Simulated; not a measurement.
# Hf4Zn8, a composed functional: a self-consistent calculation at fixed positions

Program: an electronic-structure code (development build), plane waves with its own PAW datasets. The cell is disordered. It was generated, and needn't be a real material.

## Input

Lengths are in Å, energies in eV and positions fractional. Keys for the starting density, mixing and convergence are left out.

```yaml
crystal:
  lattice:
    - [5.41765, -0.470236, -0.011102]
    - [1.0479, 5.606322, 0.523424]
    - [-0.092893, 0.469925, 7.005663]
  atoms:
    - { symbol: Hf, position: [0.352346, 0.953746, 0.347174] }
    - { symbol: Hf, position: [0.91087, 0.63928, 0.45544] }
    - { symbol: Hf, position: [0.269185, 0.375292, 0.845664] }
    - { symbol: Hf, position: [0.502613, 0.487111, 0.210555] }
    - { symbol: Zn, position: [0.362616, 0.821155, 0.892163] }
    - { symbol: Zn, position: [0.76934, 0.367918, 0.838417] }
    - { symbol: Zn, position: [0.702325, 0.987254, 0.079089] }
    - { symbol: Zn, position: [0.761924, 0.844576, 0.764777] }
    - { symbol: Zn, position: [0.091498, 0.060337, 0.648526] }
    - { symbol: Zn, position: [0.875657, 0.14896, 0.341882] }
    - { symbol: Zn, position: [0.015001, 0.671303, 0.055475] }
    - { symbol: Zn, position: [0.569037, 0.231005, 0.571551] }
kpoints:
  mp_grid: { grid: [4, 3, 3], shift: [0.5, 0.5, 0.0] }
magnetization:
  spin_polarized: false
scf:
  occupations: { method: fermi_dirac, width: 0.0162 }
  lower_state_search: "off"
hamiltonian:
  pseudopotentials: { kind: paw }
  xc: { exchange: { rpw86: 0.17, b88: 0.83 }, correlation: pbesol }
basis:
  ecutwfc: 420
```

## Result

- Free energy: -89802.8711 eV per cell, -7483.5726 eV per atom (its zero depends on the PAW datasets)
- Energy extrapolated to zero smearing: -89802.8668 eV per cell
- Valence electrons: 200
- k-points at the start of the run: 18
- Spin: not polarised

Electrons near each atom are the smooth valence density's integral over a sphere (radii in Å: Hf 1.40, Zn 1.40). The spheres may overlap, only waves up to 11 Å⁻¹ are summed, and the values aren't ionic charges.

| Atom | Electrons |
|---|---|
| Hf 1 | 23.95 |
| Hf 2 | 23.87 |
| Hf 3 | 24.02 |
| Hf 4 | 24.02 |
| Zn 5 | 11.61 |
| Zn 6 | 11.49 |
| Zn 7 | 11.58 |
| Zn 8 | 11.61 |
| Zn 9 | 11.60 |
| Zn 10 | 11.65 |
| Zn 11 | 11.54 |
| Zn 12 | 11.62 |

Long-wave Fourier components of the smooth valence density, as its integral over the cell times exp(-iG·r), in electrons:

| h k l | d, Å | Re | Im |
|---|---|---|---|
| 0 0 1 | 6.933 | -4.16 | -6.76 |
| 0 1 0 | 5.629 | -5.17 | 3.79 |
| 1 0 0 | 5.409 | -10.3 | 0.24 |
| 0 1 1 | 4.751 | -1.07 | -1.99 |
| 1 0 -1 | 4.342 | -20.7 | -25.7 |
| 1 0 1 | 4.191 | -8.66 | 6.69 |
| 1 1 0 | 4.115 | -5.09 | 12.2 |
| 0 1 -1 | 4.069 | -32.8 | 2.89 |
| 1 -1 0 | 3.716 | 3.68 | -18.4 |
| 1 1 1 | 3.682 | -3.21 | -0.25 |
| 0 0 2 | 3.467 | -13.7 | 34.3 |
| 1 -1 -1 | 3.466 | 20.6 | 21.9 |
| 1 1 -1 | 3.411 | 17.9 | 32.8 |
| 0 1 2 | 3.184 | -1.11 | 15.5 |

This state isn't known to be the ground state.
